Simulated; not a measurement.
# YCaBa2C2O6, r2SCAN: a self-consistent calculation at fixed positions

Program: an electronic-structure code (development build), plane waves with its own PAW datasets. The cell is a crystal's, with a point defect. It was generated, and needn't be a real material.

## Input

Lengths are in Å, energies in eV and positions fractional. Keys for the starting density, mixing and convergence are left out.

```yaml
crystal:
  lattice:
    - [5.337764, 0.025229, 0.017736]
    - [-2.647033, 4.661746, 0.015447]
    - [0.042897, 0.067907, 13.042271]
  atoms:
    - { symbol: "Y", position: [0.334842, 0.663812, 0.307715] }
    - { symbol: Ca, position: [0.665903, 0.334515, 0.807202] }
    - { symbol: Ba, position: [0.344825, 0.660076, 0.998448] }
    - { symbol: Ba, position: [0.683466, 0.357447, 0.50483] }
    - { symbol: C, position: [0.023112, 0.002062, 0.430659] }
    - { symbol: C, position: [0.010775, 0.006258, 0.922228] }
    - { symbol: O, position: [0.140238, 0.877579, 0.42723] }
    - { symbol: O, position: [0.262607, 0.129717, 0.925245] }
    - { symbol: O, position: [0.151123, 0.300716, 0.426312] }
    - { symbol: O, position: [0.879124, 0.141894, 0.926371] }
    - { symbol: O, position: [0.72934, 0.853111, 0.425226] }
    - { symbol: O, position: [0.871171, 0.74345, 0.930076] }
kpoints:
  mp_grid: { grid: [4, 4, 2], shift: [0.0, 0.5, 0.5] }
magnetization:
  spin_polarized: false
scf:
  occupations: { method: fermi_dirac }
  lower_state_search: "off"
hamiltonian:
  pseudopotentials: { kind: paw }
  xc: r2scan
basis:
  ecutwfc: 500
```

## Result

- Free energy: -21528.6911 eV per cell, -1794.0576 eV per atom (its zero depends on the PAW datasets)
- Energy extrapolated to zero smearing: -21528.5936 eV per cell
- Valence electrons: 85
- k-points at the start of the run: 16
- Spin: not polarised

Electrons near each atom are the smooth valence density's integral over a sphere (radii in Å: Y 1.40, Ca 1.40, Ba 1.40, C 1.06, O 0.95). The spheres may overlap, only waves up to 11 Å⁻¹ are summed, and the values aren't ionic charges.

| Atom | Electrons |
|---|---|
| Y 1 | 8.66 |
| Ca 2 | 8.29 |
| Ba 3 | 7.33 |
| Ba 4 | 7.34 |
| C 5 | 6.11 |
| C 6 | 6.94 |
| O 7 | 6.27 |
| O 8 | 6.20 |
| O 9 | 5.86 |
| O 10 | 6.09 |
| O 11 | 5.88 |
| O 12 | 6.09 |

Long-wave Fourier components of the smooth valence density, as its integral over the cell times exp(-iG·r), in electrons:

| h k l | d, Å | Re | Im |
|---|---|---|---|
| 0 0 1 | 13.041 | -0.33 | -0.36 |
| 0 0 2 | 6.521 | 26.4 | 43.3 |
| 0 1 0 | 4.674 | 3.27 | 0.50 |
| 1 0 0 | 4.654 | 5.32 | -1.03 |
| 1 -1 0 | 4.617 | 6.88 | 0.24 |
| 0 1 1 | 4.415 | 16.0 | 0.85 |
| 1 0 1 | 4.398 | -13.4 | 0.15 |
| 0 1 -1 | 4.386 | -12.3 | -0.87 |
| 1 0 -1 | 4.368 | 14.1 | -1.20 |
| 1 -1 1 | 4.353 | 14.4 | 1.43 |
| 1 -1 -1 | 4.351 | -13.2 | 1.30 |
| 0 0 3 | 4.347 | 0.04 | 0.82 |
| 0 1 2 | 3.818 | 9.21 | 9.58 |
| 1 0 2 | 3.808 | 12.2 | 8.89 |

This state isn't known to be the ground state.
